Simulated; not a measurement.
# Rh2B2Ba, HSE06: a self-consistent calculation at fixed positions

Program: an electronic-structure code (development build), plane waves with its own PAW datasets. The cell is a known structure type with other elements put in, at an estimated volume. It was generated, and needn't be a real material.

## Input

Lengths are in Å, energies in eV and positions fractional. Keys for the starting density, mixing and convergence are left out.

```yaml
crystal:
  lattice:
    - [0.0, 3.96482924, 0.0]
    - [3.96482924, 0.0, 0.0]
    - [1.98241462, 1.98241462, -5.74673596]
  atoms:
    - { symbol: Rh, position: [0.75, 0.25, 0.5], spin: 1.0 }
    - { symbol: Rh, position: [0.25, 0.75, 0.5], spin: 1.0 }
    - { symbol: B, position: [0.375, 0.375, 0.25] }
    - { symbol: B, position: [0.625, 0.625, 0.75] }
    - { symbol: Ba, position: [0.0, 0.0, 0.0] }
kpoints:
  mp_grid: { grid: [3, 3, 2], shift: [0, 0, 0] }
magnetization:
  spin_polarized: true
scf:
  occupations: { method: fermi_dirac }
hamiltonian:
  pseudopotentials: { kind: paw }
  xc: hse06
basis:
  ecutwfc: 420
```

## Result

The hybrid ran on the mesh above. Its free energy and density were then corrected to a 5×5×3 mesh, by adding the change that a PBE run showed between the two meshes.

- Free energy: -19074.8628 eV per cell, -3814.9726 eV per atom (its zero depends on the PAW datasets)
- Valence electrons: 50
- k-points at the start of the run: 8
- Spin: collinear
- Total spin moment of the cell: about -0.2 μB

Electrons near each atom are the smooth valence density's integral over a sphere (radii in Å: Rh 1.40, B 1.15, Ba 1.40). The spheres may overlap, only waves up to 11 Å⁻¹ are summed, and the values aren't ionic charges. The spin moments are the program's own, from other spheres that don't overlap.

| Atom | Electrons | Spin moment, μB |
|---|---|---|
| Rh 1 | 16.17 | -0.09 |
| Rh 2 | 16.17 | -0.09 |
| B 3 | 2.33 | 0.01 |
| B 4 | 2.33 | 0.01 |
| Ba 5 | 7.40 | 0.00 |

Long-wave Fourier components of the smooth valence density, as its integral over the cell times exp(-iG·r), in electrons:

| h k l | d, Å | Re | Im |
|---|---|---|---|
| 0 0 1 | 5.747 | -22.6 | 0.00 |
| 0 1 0 | 3.748 | 2.34 | 0.00 |
| 0 1 1 | 3.748 | 2.33 | 0.00 |
| 1 0 0 | 3.748 | 2.34 | 0.00 |
| 1 0 1 | 3.748 | 2.33 | 0.00 |
| 0 0 2 | 2.873 | 21.3 | 0.00 |
| 1 1 1 | 2.804 | -14.9 | 0.00 |
| 1 -1 0 | 2.804 | -14.8 | 0.00 |
| 0 1 2 | 2.755 | 4.35 | 0.00 |
| 0 1 -1 | 2.755 | 4.35 | 0.00 |
| 1 0 2 | 2.755 | 4.35 | 0.00 |
| 1 0 -1 | 2.755 | 4.35 | 0.00 |
| 1 1 0 | 2.520 | 20.4 | 0.00 |
| 1 1 2 | 2.520 | 20.4 | 0.00 |

This state isn't known to be the ground state.
